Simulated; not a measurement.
# S4Al2Tl2, a composed functional: a self-consistent calculation at fixed positions

Program: an electronic-structure code (development build), plane waves with its own PAW datasets. The cell is a known structure type with other elements put in, at an estimated volume. It was generated, and needn't be a real material.

## Input

Lengths are in Å, energies in eV and positions fractional. Keys for the starting density, mixing and convergence are left out.

```yaml
crystal:
  lattice:
    - [0.0, 5.728468, 0.0]
    - [5.728468, 0.0, 0.0]
    - [2.864234, 2.864234, -5.618471]
  atoms:
    - { symbol: S, position: [0.375, 0.395, 0.75] }
    - { symbol: S, position: [0.605, 0.125, 0.25] }
    - { symbol: S, position: [0.875, 0.855, 0.75] }
    - { symbol: S, position: [0.145, 0.625, 0.25] }
    - { symbol: Al, position: [0.5, 0.5, 0.0] }
    - { symbol: Al, position: [0.25, 0.75, 0.5] }
    - { symbol: Tl, position: [0.0, 0.0, 0.0] }
    - { symbol: Tl, position: [0.75, 0.25, 0.5] }
kpoints:
  mp_grid: { grid: [4, 4, 3], shift: [0.0, 0.0, 0.0] }
magnetization:
  spin_polarized: false
scf:
  occupations: { method: fermi_dirac }
  lower_state_search: "off"
hamiltonian:
  pseudopotentials: { kind: paw }
  xc: { exchange: r2scan, correlation: pbe }
basis:
  ecutwfc: 500
```

## Result

- Free energy: -27619.6488 eV per cell, -3452.4561 eV per atom (its zero depends on the PAW datasets)
- Energy extrapolated to zero smearing: -27619.6235 eV per cell
- Valence electrons: 56
- k-points at the start of the run: 17
- Spin: not polarised

Electrons near each atom are the smooth valence density's integral over a sphere (radii in Å: S 1.32, Al 1.40, Tl 1.40). The spheres may overlap, only waves up to 11 Å⁻¹ are summed, and the values aren't ionic charges.

| Atom | Electrons |
|---|---|
| S 1 | 5.51 |
| S 2 | 5.51 |
| S 3 | 5.51 |
| S 4 | 5.51 |
| Al 5 | 2.00 |
| Al 6 | 2.00 |
| Tl 7 | 11.55 |
| Tl 8 | 11.55 |

Long-wave Fourier components of the smooth valence density, as its integral over the cell times exp(-iG·r), in electrons:

| h k l | d, Å | Re | Im |
|---|---|---|---|
| 0 1 0 | 5.104 | 7.82 | -7.82 |
| 0 1 1 | 5.104 | 7.82 | 7.82 |
| 1 0 0 | 5.104 | 7.82 | 7.82 |
| 1 0 1 | 5.104 | 7.82 | -7.82 |
| 1 1 0 | 3.286 | 16.3 | 12.2 |
| 1 1 2 | 3.286 | 16.3 | -12.2 |
| 1 -1 1 | 3.286 | 16.3 | 12.2 |
| 1 -1 -1 | 3.286 | 16.3 | -12.2 |
| 0 1 2 | 3.135 | 7.44 | -7.44 |
| 0 1 -1 | 3.135 | 7.44 | 7.45 |
| 1 0 2 | 3.135 | 7.44 | 7.44 |
| 1 0 -1 | 3.135 | 7.45 | -7.44 |
| 0 2 1 | 2.864 | 4.41 | 0.00 |
| 2 0 1 | 2.864 | 4.41 | 0.00 |

This state isn't known to be the ground state.
